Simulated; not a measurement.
# Ag2Be4, PBE: a self-consistent calculation at fixed positions

Program: an electronic-structure code (development build), plane waves with its own PAW datasets. The cell matches entry 1509228 of the Crystallography Open Database, at 1.029 times its volume per atom.

## Input

Lengths are in Å, energies in eV and positions fractional. Keys for the starting density, mixing and convergence are left out.

```yaml
crystal:
  lattice:
    - [0.0, 3.173471, 3.173471]
    - [3.173471, 0.0, 3.173471]
    - [3.173471, 3.173471, 0.0]
  atoms:
    - { symbol: Ag, position: [0.0, 0.0, 0.0] }
    - { symbol: Ag, position: [0.25, 0.25, 0.25] }
    - { symbol: Be, position: [0.625, 0.625, 0.625] }
    - { symbol: Be, position: [0.125, 0.625, 0.625] }
    - { symbol: Be, position: [0.625, 0.625, 0.125] }
    - { symbol: Be, position: [0.625, 0.125, 0.625] }
kpoints:
  mp_grid: { grid: [5, 5, 5], shift: [0.0, 0.0, 0.0] }
magnetization:
  spin_polarized: false
scf:
  occupations: { method: gaussian, width: 0.0448 }
  lower_state_search: "off"
hamiltonian:
  pseudopotentials: { kind: paw }
  xc: pbe
basis:
  ecutwfc: 420
```

## Result

- Free energy: -15551.9566 eV per cell, -2591.9928 eV per atom (its zero depends on the PAW datasets)
- Energy extrapolated to zero smearing: -15551.9545 eV per cell
- Valence electrons: 46
- k-points at the start of the run: 10
- Spin: not polarised

Electrons near each atom are the smooth valence density's integral over a sphere (radii in Å: Ag 1.40, Be 1.31). The spheres may overlap, only waves up to 11 Å⁻¹ are summed, and the values aren't ionic charges.

| Atom | Electrons |
|---|---|
| Ag 1 | 18.36 |
| Ag 2 | 18.36 |
| Be 3 | 2.15 |
| Be 4 | 2.15 |
| Be 5 | 2.15 |
| Be 6 | 2.15 |

Long-wave Fourier components of the smooth valence density, as its integral over the cell times exp(-iG·r), in electrons:

| h k l | d, Å | Re | Im |
|---|---|---|---|
| 0 0 1 | 3.664 | 13.0 | -13.0 |
| 0 1 0 | 3.664 | 13.0 | -13.0 |
| 1 0 0 | 3.664 | 13.0 | -13.0 |
| 1 1 1 | 3.664 | 13.0 | 13.0 |
| 0 1 -1 | 2.244 | 19.3 | 0.00 |
| 1 0 -1 | 2.244 | 19.3 | 0.00 |
| 1 1 2 | 2.244 | 19.3 | 0.00 |
| 1 2 1 | 2.244 | 19.3 | 0.00 |
| 1 -1 0 | 2.244 | 19.3 | 0.00 |
| 2 1 1 | 2.244 | 19.3 | 0.00 |
| 0 1 2 | 1.914 | 7.76 | 7.76 |
| 0 2 1 | 1.914 | 7.76 | 7.76 |
| 1 0 2 | 1.914 | 7.76 | 7.76 |
| 1 1 -1 | 1.914 | 7.76 | -7.76 |

This state isn't known to be the ground state.
